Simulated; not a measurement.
# Rh3BTm, a composed functional: a self-consistent calculation at fixed positions

Program: an electronic-structure code (development build), plane waves with its own PAW datasets. The cell is a known structure type with other elements put in, at an estimated volume. It was generated, and needn't be a real material.

## Input

Lengths are in Å, energies in eV and positions fractional. Keys for the starting density, mixing and convergence are left out.

```yaml
crystal:
  lattice:
    - [4.112531, 0.0, 0.0]
    - [0.0, 4.112531, 0.0]
    - [0.0, 0.0, 4.112531]
  atoms:
    - { symbol: Rh, position: [0.0, 0.5, 0.5] }
    - { symbol: Rh, position: [0.5, 0.0, 0.5] }
    - { symbol: Rh, position: [0.5, 0.5, 0.0] }
    - { symbol: B, position: [0.5, 0.5, 0.5] }
    - { symbol: Tm, position: [0.0, 0.0, 0.0] }
kpoints:
  mp_grid: { grid: [3, 3, 3], shift: [0, 0, 0] }
magnetization:
  spin_polarized: false
scf:
  occupations: { method: gaussian, width: 0.1716 }
hamiltonian:
  pseudopotentials: { kind: paw }
  xc:
    exchange: pbe
    correlation: pbe
    exx: { coeff: 0.144, omega: 0.279 }
basis:
  ecutwfc: 420
```

## Result

The hybrid ran on the mesh above. Its free energy and density were then corrected to a 5×5×5 mesh, by adding the change that a PBE run showed between the two meshes.

- Free energy: -32280.8492 eV per cell, -6456.1698 eV per atom (its zero depends on the PAW datasets)
- Valence electrons: 77
- Spin: not polarised

Electrons near each atom are the smooth valence density's integral over a sphere (radii in Å: Rh 1.40, B 1.15, Tm 1.40). The spheres may overlap, only waves up to 11 Å⁻¹ are summed, and the values aren't ionic charges.

| Atom | Electrons |
|---|---|
| Rh 1 | 16.58 |
| Rh 2 | 16.58 |
| Rh 3 | 16.58 |
| B 4 | 3.62 |
| Tm 5 | 20.95 |

Long-wave Fourier components of the smooth valence density, as its integral over the cell times exp(-iG·r), in electrons:

| h k l | d, Å | Re | Im |
|---|---|---|---|
| 0 0 1 | 4.112 | 3.18 | 0.00 |
| 0 1 0 | 4.112 | 3.18 | 0.00 |
| 1 0 0 | 4.112 | 3.18 | 0.00 |
| 0 1 1 | 2.908 | 6.23 | 0.00 |
| 0 1 -1 | 2.908 | 6.23 | 0.00 |
| 1 0 1 | 2.908 | 6.22 | 0.00 |
| 1 0 -1 | 2.908 | 6.22 | 0.00 |
| 1 1 0 | 2.908 | 6.22 | 0.00 |
| 1 -1 0 | 2.908 | 6.22 | 0.00 |
| 1 1 1 | 2.374 | 37.8 | 0.00 |
| 1 1 -1 | 2.374 | 37.8 | 0.00 |
| 1 -1 1 | 2.374 | 37.8 | 0.00 |
| 1 -1 -1 | 2.374 | 37.8 | 0.00 |
| 0 0 2 | 2.056 | 33.1 | 0.00 |

This state isn't known to be the ground state.
